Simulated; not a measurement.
# Yb2Sr2, PBE: a self-consistent calculation at fixed positions

Program: an electronic-structure code (development build), plane waves with its own PAW datasets. The cell is a known structure type with other elements put in, at an estimated volume. It was generated, and needn't be a real material.

## Input

Lengths are in Å, energies in eV and positions fractional. Keys for the starting density, mixing and convergence are left out.

```yaml
crystal:
  lattice:
    - [3.02853068, 3.02853068, 6.05706137]
    - [6.05706137, 3.02853068, 3.02853068]
    - [3.02853068, 6.05706137, 3.02853068]
  atoms:
    - { symbol: Yb, position: [0.0, 0.0, 0.0] }
    - { symbol: Yb, position: [0.5, 0.5, 0.5] }
    - { symbol: Sr, position: [0.25, 0.25, 0.25] }
    - { symbol: Sr, position: [0.75, 0.75, 0.75] }
kpoints:
  mp_grid: { grid: [5, 5, 5], shift: [0.0, 0.0, 0.0] }
magnetization:
  spin_polarized: true
scf:
  occupations: { method: fermi_dirac }
hamiltonian:
  pseudopotentials: { kind: paw }
  xc: pbe
basis:
  ecutwfc: 420
```

## Result

- Free energy: -34674.3198 eV per cell, -8668.5799 eV per atom (its zero depends on the PAW datasets)
- Energy extrapolated to zero smearing: -34674.2754 eV per cell
- Valence electrons: 68
- k-points at the start of the run: 19
- Spin: collinear, with every site's spin moment under 0.01 μB

Electrons near each atom are the smooth valence density's integral over a sphere (radii in Å: Yb 1.40, Sr 1.40). The spheres may overlap, only waves up to 11 Å⁻¹ are summed, and the values aren't ionic charges.

| Atom | Electrons |
|---|---|
| Yb 1 | 22.22 |
| Yb 2 | 22.22 |
| Sr 3 | 8.31 |
| Sr 4 | 8.31 |

Long-wave Fourier components of the smooth valence density, as its integral over the cell times exp(-iG·r), in electrons:

| h k l | d, Å | Re | Im |
|---|---|---|---|
| 1 1 0 | 3.497 | 24.8 | 0.00 |
| 0 1 1 | 3.497 | 24.8 | 0.00 |
| 1 0 1 | 3.497 | 24.8 | 0.00 |
| 2 2 2 | 3.497 | 24.8 | 0.00 |
| 1 2 1 | 3.029 | 42.0 | 0.00 |
| 2 1 1 | 3.029 | 42.0 | 0.00 |
| 1 1 2 | 3.029 | 42.0 | 0.00 |
| 1 -1 0 | 2.142 | 31.2 | 0.00 |
| 0 1 -1 | 2.142 | 31.2 | 0.00 |
| 1 0 -1 | 2.142 | 31.2 | 0.00 |
| 3 3 2 | 2.142 | 31.2 | 0.00 |
| 2 3 3 | 2.142 | 31.2 | 0.00 |
| 3 2 3 | 2.142 | 31.2 | 0.00 |
| 0 2 0 | 1.826 | 17.9 | 0.00 |

This state isn't known to be the ground state.
